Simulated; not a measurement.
# Cr2Sb4P2SrFe2, r2SCAN: a self-consistent calculation at fixed positions

Program: an electronic-structure code (development build), plane waves with its own PAW datasets. The cell is a stack of two films. It was generated, and needn't be a real material.

## Input

Lengths are in Å, energies in eV and positions fractional. Keys for the starting density, mixing and convergence are left out.

```yaml
crystal:
  lattice:
    - [6.464376, 0.153606, -0.179367]
    - [0.501684, -3.363283, -0.067894]
    - [-0.315294, 0.16344, 11.250116]
  atoms:
    - { symbol: Cr, position: [0.042393, 0.992185, 0.037938], spin: 3.0 }
    - { symbol: Cr, position: [0.515377, 0.499038, 0.338304], spin: 3.0 }
    - { symbol: Sb, position: [0.18829, 0.959624, 0.252639], spin: 0.0 }
    - { symbol: Sb, position: [0.866004, 0.042333, 0.40161], spin: 0.0 }
    - { symbol: Sb, position: [0.684336, 0.516553, 0.131742], spin: 0.0 }
    - { symbol: Sb, position: [0.331884, 0.497833, 0.525199], spin: 0.0 }
    - { symbol: P, position: [0.309101, 0.95016, 0.768305], spin: 0.0 }
    - { symbol: P, position: [0.788558, 0.135457, 0.853019], spin: 0.0 }
    - { symbol: Sr, position: [0.967775, 0.562733, 0.625248], spin: 0.0 }
    - { symbol: Fe, position: [0.60312, 0.761599, 0.913736], spin: 4.0 }
    - { symbol: Fe, position: [0.506128, 0.316281, 0.712838], spin: 4.0 }
kpoints:
  mp_grid: { grid: [3, 5, 2], shift: [0.5, 0.5, 0.5] }
magnetization:
  spin_polarized: true
scf:
  occupations: { method: fermi_dirac }
hamiltonian:
  pseudopotentials: { kind: paw }
  xc: r2scan
basis:
  ecutwfc: 500
```

## Result

- Free energy: -46803.8022 eV per cell, -4254.8911 eV per atom (its zero depends on the PAW datasets)
- Energy extrapolated to zero smearing: -46803.7057 eV per cell
- Valence electrons: 140
- k-points at the start of the run: 15
- Spin: collinear
- Total spin moment of the cell: about 11.3 μB

Electrons near each atom are the smooth valence density's integral over a sphere (radii in Å: Cr 1.40, Sb 1.40, P 1.39, Sr 1.40, Fe 1.40). The spheres may overlap, only waves up to 11 Å⁻¹ are summed, and the values aren't ionic charges. The spin moments are the program's own, from other spheres that don't overlap.

| Atom | Electrons | Spin moment, μB |
|---|---|---|
| Cr 1 | 12.94 | 3.65 |
| Cr 2 | 13.33 | 3.07 |
| Sb 3 | 13.24 | -0.11 |
| Sb 4 | 13.25 | -0.09 |
| Sb 5 | 13.11 | -0.13 |
| Sb 6 | 13.39 | -0.05 |
| P 7 | 4.79 | -0.08 |
| P 8 | 4.93 | -0.08 |
| Sr 9 | 8.27 | 0.01 |
| Fe 10 | 15.83 | 2.19 |
| Fe 11 | 16.06 | 1.92 |

Long-wave Fourier components of the smooth valence density, as its integral over the cell times exp(-iG·r), in electrons:

| h k l | d, Å | Re | Im |
|---|---|---|---|
| 0 0 1 | 11.233 | -3.87 | -7.51 |
| 1 0 0 | 6.410 | -17.4 | 7.33 |
| 1 0 -1 | 5.694 | 3.55 | 30.0 |
| 0 0 2 | 5.616 | -2.93 | 4.29 |
| 1 0 1 | 5.449 | 1.08 | 0.91 |
| 1 0 -2 | 4.335 | 26.5 | 16.2 |
| 1 0 2 | 4.121 | 5.16 | -5.72 |
| 0 0 3 | 3.744 | 12.6 | -3.70 |
| 0 1 0 | 3.373 | -5.96 | 3.13 |
| 1 0 -3 | 3.307 | -10.5 | 3.98 |
| 0 1 -1 | 3.259 | 11.0 | 21.2 |
| 2 0 0 | 3.205 | 15.4 | -10.8 |
| 0 1 1 | 3.203 | 21.7 | 6.26 |
| 1 0 3 | 3.164 | 14.9 | -3.20 |

This state isn't known to be the ground state.
